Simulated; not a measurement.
# Cl10Be2V, PBE +U: a self-consistent calculation at fixed positions

Program: an electronic-structure code (development build), plane waves with its own PAW datasets. The cell is a crystal's, with a point defect. It was generated, and needn't be a real material.

## Input

Lengths are in Å, energies in eV and positions fractional. Keys for the starting density, mixing and convergence are left out.

```yaml
crystal:
  lattice:
    - [3.934895, 5.554008, -0.006412]
    - [3.927967, -5.549143, 0.003308]
    - [2.193345, 0.008258, -7.90777]
  atoms:
    - { symbol: Cl, position: [0.295223, 0.727094, 0.746876] }
    - { symbol: Cl, position: [0.713247, 0.290753, 0.25044] }
    - { symbol: Cl, position: [0.385793, 0.26353, 0.668022] }
    - { symbol: Cl, position: [0.744579, 0.603656, 0.848972] }
    - { symbol: Cl, position: [0.622058, 0.752191, 0.324714] }
    - { symbol: Cl, position: [0.249428, 0.372157, 0.159043] }
    - { symbol: Cl, position: [0.145414, 0.868089, 0.438789] }
    - { symbol: Cl, position: [0.146719, 0.895946, 0.05676] }
    - { symbol: Cl, position: [0.86259, 0.125467, 0.566735] }
    - { symbol: Cl, position: [0.880617, 0.127767, 0.939353] }
    - { symbol: Be, position: [0.071518, 0.923244, 0.750063] }
    - { symbol: Be, position: [0.928758, 0.071817, 0.262705] }
    - { symbol: V, position: [0.093312, 0.482023, 0.570932], spin: 2.0 }
  symmetry: { detect: false, time_reversal: true }
kpoints:
  mp_grid: { grid: [3, 3, 3], shift: [0.5, 0.5, 0.5] }
magnetization:
  spin_polarized: true
scf:
  occupations: { method: fermi_dirac }
  lower_state_search: "off"
hamiltonian:
  pseudopotentials: { kind: paw }
  xc: pbe
  hubbard:
    projectors: all-electron-ortho-atomic
    sites: [{ species: V, l: d, u_eff: 6.48 }]
total_charge: 2
basis:
  ecutwfc: 420
```

## Result

- Free energy: -13895.1348 eV per cell, -1068.8565 eV per atom (its zero depends on the PAW datasets)
- Energy extrapolated to zero smearing: -13894.9094 eV per cell
- Valence electrons: 85
- k-points at the start of the run: 14
- Spin: collinear
- Total spin moment of the cell: about -2.9 μB

Electrons near each atom are the smooth valence density's integral over a sphere (radii in Å: Cl 1.28, Be 1.31, V 1.40). The spheres may overlap, only waves up to 11 Å⁻¹ are summed, and the values aren't ionic charges. The spin moments are the program's own, from other spheres that don't overlap.

| Atom | Electrons | Spin moment, μB |
|---|---|---|
| Cl 1 | 6.02 | -0.33 |
| Cl 2 | 5.84 | -0.63 |
| Cl 3 | 5.93 | -0.41 |
| Cl 4 | 5.88 | -0.49 |
| Cl 5 | 5.89 | -0.48 |
| Cl 6 | 5.89 | -0.47 |
| Cl 7 | 6.03 | -0.34 |
| Cl 8 | 5.85 | -0.69 |
| Cl 9 | 6.09 | -0.24 |
| Cl 10 | 5.88 | -0.63 |
| Be 11 | 1.14 | 0.02 |
| Be 12 | 1.18 | 0.02 |
| V 13 | 11.39 | 2.46 |

Eigenvalues of the Hubbard occupation matrices (spin up; spin down):

- V 13 3d: 0.03 0.10 0.94 0.99 0.99; 0.01 0.01 0.02 0.05 0.07

Long-wave Fourier components of the smooth valence density, as its integral over the cell times exp(-iG·r), in electrons:

| h k l | d, Å | Re | Im |
|---|---|---|---|
| 0 0 1 | 7.907 | -9.57 | 5.14 |
| 1 0 0 | 6.260 | 14.9 | -6.77 |
| 0 1 0 | 6.256 | -3.42 | -2.21 |
| 1 -1 0 | 5.552 | -2.83 | 6.46 |
| 1 0 1 | 5.544 | 1.59 | 9.19 |
| 0 1 1 | 5.534 | 3.75 | -4.47 |
| 1 -1 1 | 4.547 | 7.84 | -9.95 |
| 1 -1 -1 | 4.540 | 9.67 | -2.58 |
| 0 1 -1 | 4.452 | 6.93 | 4.77 |
| 1 0 -1 | 4.450 | -8.69 | 1.37 |
| 0 0 2 | 3.953 | 0.20 | -7.69 |
| 1 1 1 | 3.840 | 4.18 | -8.00 |
| 1 1 0 | 3.788 | 7.50 | 1.98 |
| 1 0 2 | 3.739 | 1.01 | -9.38 |

This state isn't known to be the ground state.
